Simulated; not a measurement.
# Be2, PBEsol with spin-orbit coupling: a self-consistent calculation at fixed positions

Program: an electronic-structure code (development build), plane waves with its own PAW datasets. The cell matches entry 9012027 of the Crystallography Open Database, at 1.015 times its volume per atom.

## Input

Lengths are in Å, energies in eV and positions fractional. Keys for the starting density, mixing and convergence are left out.

```yaml
crystal:
  lattice:
    - [2.33582025, 0.0, 0.0]
    - [-1.16791013, 2.02288004, 0.0]
    - [0.0, 0.0, 3.64026546]
  atoms:
    - { symbol: Be, position: [0.33333, 0.66667, 0.25] }
    - { symbol: Be, position: [0.66666, 0.33333, 0.75] }
kpoints:
  mp_grid: { grid: [9, 9, 5], shift: [0.0, 0.0, 0.5] }
magnetization:
  noncollinear: true
  spin_orbit: true
scf:
  occupations: { method: fermi_dirac, width: 0.0106 }
hamiltonian:
  pseudopotentials: { kind: paw_fr }
  xc: pbesol
basis:
  ecutwfc: 420
```

## Result

- Free energy: -180.6693 eV per cell, -90.3346 eV per atom (its zero depends on the PAW datasets)
- Energy extrapolated to zero smearing: -180.6691 eV per cell
- Valence electrons: 4
- k-points at the start of the run: 36
- Spin: spinor wavefunctions, with every site's spin moment under 0.01 μB

Electrons near each atom are the smooth valence density's integral over a sphere (radii in Å: Be 1.31). The spheres may overlap, only waves up to 11 Å⁻¹ are summed, and the values aren't ionic charges.

| Atom | Electrons |
|---|---|
| Be 1 | 2.20 |
| Be 2 | 2.20 |

Long-wave Fourier components of the smooth valence density, as its integral over the cell times exp(-iG·r), in electrons:

| h k l | d, Å | Re | Im |
|---|---|---|---|
| 1 0 0 | 2.023 | -0.09 | 0.00 |
| 1 -1 0 | 2.023 | -0.09 | 0.00 |
| 0 1 0 | 2.023 | -0.09 | 0.00 |
| 0 0 2 | 1.820 | 0.06 | 0.00 |
| 1 0 1 | 1.768 | 0.08 | 0.00 |
| 1 0 -1 | 1.768 | -0.08 | 0.00 |
| 1 -1 1 | 1.768 | -0.08 | 0.00 |
| 1 -1 -1 | 1.768 | 0.08 | 0.00 |
| 0 1 1 | 1.768 | -0.08 | 0.00 |
| 0 1 -1 | 1.768 | 0.08 | 0.00 |
| 0 1 2 | 1.353 | -0.04 | 0.00 |
| 0 1 -2 | 1.353 | -0.04 | 0.00 |
| 1 0 2 | 1.353 | -0.04 | 0.00 |
| 1 0 -2 | 1.353 | -0.04 | 0.00 |

This state isn't known to be the ground state.
